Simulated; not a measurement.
# Cl5Lu5O20Bi10, r2SCAN: a self-consistent calculation at fixed positions

Program: an electronic-structure code (development build), plane waves with its own PAW datasets. The cell is a slab in vacuum. It was generated, and needn't be a real material.

## Input

Lengths are in Å, energies in eV and positions fractional. Keys for the starting density, mixing and convergence are left out.

```yaml
crystal:
  lattice:
    - [3.807903, 0.0, 0.0]
    - [0.134726, 8.99303, 0.0]
    - [0.0, 0.0, 33.90929696]
  atoms:
    - { symbol: Cl, position: [0.978169, 0.485227, 0.30631366] }
    - { symbol: Cl, position: [0.993954, 0.462167, 0.41812704] }
    - { symbol: Cl, position: [0.011859, 0.432146, 0.52561742] }
    - { symbol: Cl, position: [0.986578, 0.418532, 0.63583156] }
    - { symbol: Cl, position: [0.012348, 0.404223, 0.74933128] }
    - { symbol: Lu, position: [0.00666, 0.977289, 0.30630408] }
    - { symbol: Lu, position: [0.004541, 0.967522, 0.41648686] }
    - { symbol: Lu, position: [0.992342, 0.933925, 0.52714001] }
    - { symbol: Lu, position: [0.989234, 0.911907, 0.63458161] }
    - { symbol: Lu, position: [0.99194, 0.889754, 0.74739234] }
    - { symbol: O, position: [0.00561, 0.847089, 0.25202842] }
    - { symbol: O, position: [0.001, 0.818819, 0.36476075] }
    - { symbol: O, position: [0.003262, 0.805404, 0.47031045] }
    - { symbol: O, position: [0.993162, 0.778098, 0.58110819] }
    - { symbol: O, position: [0.016119, 0.754261, 0.69218031] }
    - { symbol: O, position: [0.505116, 0.847527, 0.30433639] }
    - { symbol: O, position: [0.500815, 0.806407, 0.41678998] }
    - { symbol: O, position: [0.500501, 0.782828, 0.52848577] }
    - { symbol: O, position: [0.493629, 0.768584, 0.63763201] }
    - { symbol: O, position: [0.508855, 0.746838, 0.74570251] }
    - { symbol: O, position: [0.032116, 0.152774, 0.25280104] }
    - { symbol: O, position: [0.978183, 0.133913, 0.36227827] }
    - { symbol: O, position: [0.986587, 0.097532, 0.47046288] }
    - { symbol: O, position: [0.994534, 0.087303, 0.58254977] }
    - { symbol: O, position: [0.993558, 0.058037, 0.69390497] }
    - { symbol: O, position: [0.521183, 0.130996, 0.30749305] }
    - { symbol: O, position: [0.507362, 0.114953, 0.41360632] }
    - { symbol: O, position: [0.488851, 0.080657, 0.52797795] }
    - { symbol: O, position: [0.496308, 0.07345, 0.63714684] }
    - { symbol: O, position: [0.511487, 0.053886, 0.74908129] }
    - { symbol: Bi, position: [0.518779, 0.708378, 0.25323569] }
    - { symbol: Bi, position: [0.503235, 0.696203, 0.36348902] }
    - { symbol: Bi, position: [0.495764, 0.667299, 0.46867375] }
    - { symbol: Bi, position: [0.514614, 0.647227, 0.58209334] }
    - { symbol: Bi, position: [0.484744, 0.626905, 0.69175611] }
    - { symbol: Bi, position: [0.500831, 0.286261, 0.25066872] }
    - { symbol: Bi, position: [0.49331, 0.253007, 0.36190198] }
    - { symbol: Bi, position: [0.497592, 0.231705, 0.47385734] }
    - { symbol: Bi, position: [0.502959, 0.214783, 0.58172576] }
    - { symbol: Bi, position: [0.50196, 0.195116, 0.69329699] }
kpoints:
  mp_grid: { grid: [5, 2, 1], shift: [0.5, 0.5, 0.0] }
magnetization:
  spin_polarized: false
scf:
  occupations: { method: gaussian, width: 0.1164 }
  lower_state_search: "off"
hamiltonian:
  pseudopotentials: { kind: paw }
  xc: r2scan
efield:
  axis: 3
  dipole_correction: true
basis:
  ecutwfc: 500
```

## Result

- Free energy: -214645.4012 eV per cell, -5366.1350 eV per atom (its zero depends on the PAW datasets)
- Energy extrapolated to zero smearing: -214645.3577 eV per cell
- Valence electrons: 430
- k-points at the start of the run: 5
- Spin: not polarised

Electrons near each atom are the smooth valence density's integral over a sphere (radii in Å: Cl 1.28, Lu 1.40, O 0.95, Bi 1.40). The spheres may overlap, only waves up to 11 Å⁻¹ are summed, and the values aren't ionic charges.

| Atom | Electrons |
|---|---|
| Cl 1 | 6.21 |
| Cl 2 | 6.23 |
| Cl 3 | 6.22 |
| Cl 4 | 6.22 |
| Cl 5 | 6.11 |
| Lu 6 | 23.01 |
| Lu 7 | 23.04 |
| Lu 8 | 22.97 |
| Lu 9 | 22.95 |
| Lu 10 | 22.82 |
| O 11 | 5.65 |
| O 12 | 5.78 |
| O 13 | 5.74 |
| O 14 | 5.79 |
| O 15 | 5.77 |
| O 16 | 5.76 |
| O 17 | 5.81 |
| O 18 | 5.74 |
| O 19 | 5.77 |
| O 20 | 5.68 |
| O 21 | 5.60 |
| O 22 | 5.78 |
| O 23 | 5.75 |
| O 24 | 5.75 |
| O 25 | 5.69 |
| O 26 | 5.71 |
| O 27 | 5.76 |
| O 28 | 5.75 |
| O 29 | 5.72 |
| O 30 | 5.56 |
| Bi 31 | 12.72 |
| Bi 32 | 12.82 |
| Bi 33 | 12.72 |
| Bi 34 | 12.77 |
| Bi 35 | 12.80 |
| Bi 36 | 12.64 |
| Bi 37 | 12.88 |
| Bi 38 | 12.66 |
| Bi 39 | 12.75 |
| Bi 40 | 12.67 |

Long-wave Fourier components of the smooth valence density, as its integral over the cell times exp(-iG·r), in electrons:

| h k l | d, Å | Re | Im |
|---|---|---|---|
| 0 0 1 | 33.909 | -246 | -0.16 |
| 0 0 2 | 16.955 | -38.4 | 1.05 |
| 0 0 3 | 11.303 | 73.3 | -0.66 |
| 0 1 0 | 8.993 | 113 | 46.8 |
| 0 1 1 | 8.693 | -88.3 | -22.8 |
| 0 1 -1 | 8.693 | -46.2 | -26.9 |
| 0 0 4 | 8.477 | 36.8 | -1.92 |
| 0 1 2 | 7.945 | 3.54 | 1.28 |
| 0 1 -2 | 7.945 | -16.0 | -15.4 |
| 0 1 3 | 7.037 | 28.2 | -0.77 |
| 0 1 -3 | 7.037 | 12.5 | 14.5 |
| 0 0 5 | 6.782 | -31.5 | 1.80 |
| 0 1 4 | 6.169 | 5.28 | -3.83 |
| 0 1 -4 | 6.169 | 8.91 | 18.1 |

This state isn't known to be the ground state.
